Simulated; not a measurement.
# HfLi2F6, PBE: a self-consistent calculation at fixed positions

Program: an electronic-structure code (development build), plane waves with its own PAW datasets. The cell is strained, with displaced atoms. It was generated, and needn't be a real material.

## Input

Lengths are in Å, energies in eV and positions fractional. Keys for the starting density, mixing and convergence are left out.

```yaml
crystal:
  lattice:
    - [2.524285, 4.362832, 0.001427]
    - [-2.506666, 4.352659, 0.007264]
    - [-0.00545, 0.004685, 4.671422]
  atoms:
    - { symbol: Hf, position: [0.992572, 0.010985, 0.026985] }
    - { symbol: Li, position: [0.319137, 0.33138, 0.497414] }
    - { symbol: Li, position: [0.665066, 0.658066, 0.490727] }
    - { symbol: F, position: [0.007236, 0.324383, 0.266614] }
    - { symbol: F, position: [0.671, 0.998701, 0.261394] }
    - { symbol: F, position: [0.321183, 0.680401, 0.246123] }
    - { symbol: F, position: [0.676834, 0.311138, 0.729197] }
    - { symbol: F, position: [0.317766, 0.012604, 0.748772] }
    - { symbol: F, position: [0.007591, 0.690954, 0.74103] }
kpoints:
  mp_grid: { grid: [4, 4, 4], shift: [0.5, 0.5, 0.0] }
magnetization:
  spin_polarized: false
scf:
  occupations: { method: fermi_dirac }
  lower_state_search: "off"
hamiltonian:
  pseudopotentials: { kind: paw }
  xc: pbe
basis:
  ecutwfc: 420
```

## Result

- Free energy: -20994.9681 eV per cell, -2332.7742 eV per atom (its zero depends on the PAW datasets)
- Energy extrapolated to zero smearing: -20994.9681 eV per cell
- Valence electrons: 74
- k-points at the start of the run: 32
- Spin: not polarised

Electrons near each atom are the smooth valence density's integral over a sphere (radii in Å: Hf 1.40, Li 1.40, F 0.96). The spheres may overlap, only waves up to 11 Å⁻¹ are summed, and the values aren't ionic charges.

| Atom | Electrons |
|---|---|
| Hf 1 | 24.43 |
| Li 2 | 3.45 |
| Li 3 | 3.23 |
| F 4 | 6.78 |
| F 5 | 6.77 |
| F 6 | 6.78 |
| F 7 | 6.74 |
| F 8 | 6.74 |
| F 9 | 6.74 |

Long-wave Fourier components of the smooth valence density, as its integral over the cell times exp(-iG·r), in electrons:

| h k l | d, Å | Re | Im |
|---|---|---|---|
| 0 0 1 | 4.671 | 14.2 | -3.60 |
| 1 0 0 | 4.365 | 20.1 | 0.02 |
| 1 1 0 | 4.358 | 19.8 | 0.27 |
| 0 1 0 | 4.349 | 20.8 | -1.83 |
| 1 0 -1 | 3.191 | 18.7 | 2.47 |
| 1 1 1 | 3.190 | 18.6 | -2.44 |
| 0 1 1 | 3.188 | 20.1 | -2.26 |
| 1 0 1 | 3.188 | 19.2 | -2.79 |
| 1 1 -1 | 3.183 | 20.6 | 1.66 |
| 0 1 -1 | 3.179 | 19.3 | 2.07 |
| 2 1 0 | 2.520 | 4.40 | 1.00 |
| 1 -1 0 | 2.515 | 4.17 | 1.67 |
| 1 2 0 | 2.511 | 3.38 | -0.07 |
| 0 0 2 | 2.336 | -10.8 | -4.93 |

This state isn't known to be the ground state.
